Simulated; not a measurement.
# Sb10Nb2, r2SCAN: a self-consistent calculation at fixed positions

Program: an electronic-structure code (development build), plane waves with its own PAW datasets. The cell is a known structure type with other elements put in, at an estimated volume. It was generated, and needn't be a real material.

## Input

Lengths are in Å, energies in eV and positions fractional. Keys for the starting density, mixing and convergence are left out.

```yaml
crystal:
  lattice:
    - [6.707936, 0.0, 0.0]
    - [-2.980123, 8.620665, 0.0]
    - [-2.719149, -1.045876, 5.433605]
  atoms:
    - { symbol: Sb, position: [0.38835, 0.14923, 0.87292] }
    - { symbol: Sb, position: [0.61165, 0.85077, 0.12708] }
    - { symbol: Sb, position: [0.18661, 0.44153, 0.92188] }
    - { symbol: Sb, position: [0.81339, 0.55847, 0.07812] }
    - { symbol: Sb, position: [0.00512, 0.25115, 0.3154] }
    - { symbol: Sb, position: [0.99488, 0.74885, 0.6846] }
    - { symbol: Nb, position: [0.22431, 0.22421, 0.10658] }
    - { symbol: Nb, position: [0.77569, 0.77579, 0.89342] }
    - { symbol: Sb, position: [0.18927, 0.95452, 0.24832] }
    - { symbol: Sb, position: [0.81073, 0.04548, 0.75168] }
    - { symbol: Sb, position: [0.59212, 0.33643, 0.46177] }
    - { symbol: Sb, position: [0.40788, 0.66357, 0.53823] }
kpoints:
  mp_grid: { grid: [3, 2, 4], shift: [0.5, 0.0, 0.0] }
magnetization:
  spin_polarized: false
scf:
  occupations: { method: fermi_dirac }
  lower_state_search: "off"
hamiltonian:
  pseudopotentials: { kind: paw }
  xc: r2scan
basis:
  ecutwfc: 500
```

## Result

- Free energy: -74105.5930 eV per cell, -6175.4661 eV per atom (its zero depends on the PAW datasets)
- Energy extrapolated to zero smearing: -74105.4997 eV per cell
- Valence electrons: 176
- k-points at the start of the run: 14
- Spin: not polarised

Electrons near each atom are the smooth valence density's integral over a sphere (radii in Å: Sb 1.40, Nb 1.40). The spheres may overlap, only waves up to 11 Å⁻¹ are summed, and the values aren't ionic charges.

| Atom | Electrons |
|---|---|
| Sb 1 | 13.18 |
| Sb 2 | 13.18 |
| Sb 3 | 13.20 |
| Sb 4 | 13.20 |
| Sb 5 | 13.15 |
| Sb 6 | 13.15 |
| Nb 7 | 12.61 |
| Nb 8 | 12.61 |
| Sb 9 | 13.18 |
| Sb 10 | 13.18 |
| Sb 11 | 13.19 |
| Sb 12 | 13.19 |

Long-wave Fourier components of the smooth valence density, as its integral over the cell times exp(-iG·r), in electrons:

| h k l | d, Å | Re | Im |
|---|---|---|---|
| 0 1 0 | 8.465 | 6.44 | 0.00 |
| 1 -1 0 | 5.750 | 24.6 | 0.00 |
| 1 0 0 | 5.588 | 7.42 | 0.00 |
| 0 0 1 | 5.434 | 22.0 | 0.00 |
| 1 0 -1 | 5.362 | 19.4 | 0.00 |
| 0 1 -1 | 5.025 | 19.8 | 0.00 |
| 1 -1 -1 | 4.925 | 18.8 | 0.00 |
| 0 2 0 | 4.233 | -21.8 | 0.00 |
| 0 1 1 | 4.224 | -8.82 | 0.00 |
| 1 1 -1 | 4.216 | -11.0 | 0.00 |
| 1 -2 0 | 4.212 | 7.48 | 0.00 |
| 1 1 0 | 4.026 | -21.2 | 0.00 |
| 0 2 -1 | 3.695 | -5.78 | 0.00 |
| 1 -2 -1 | 3.638 | -10.8 | 0.00 |

This state isn't known to be the ground state.
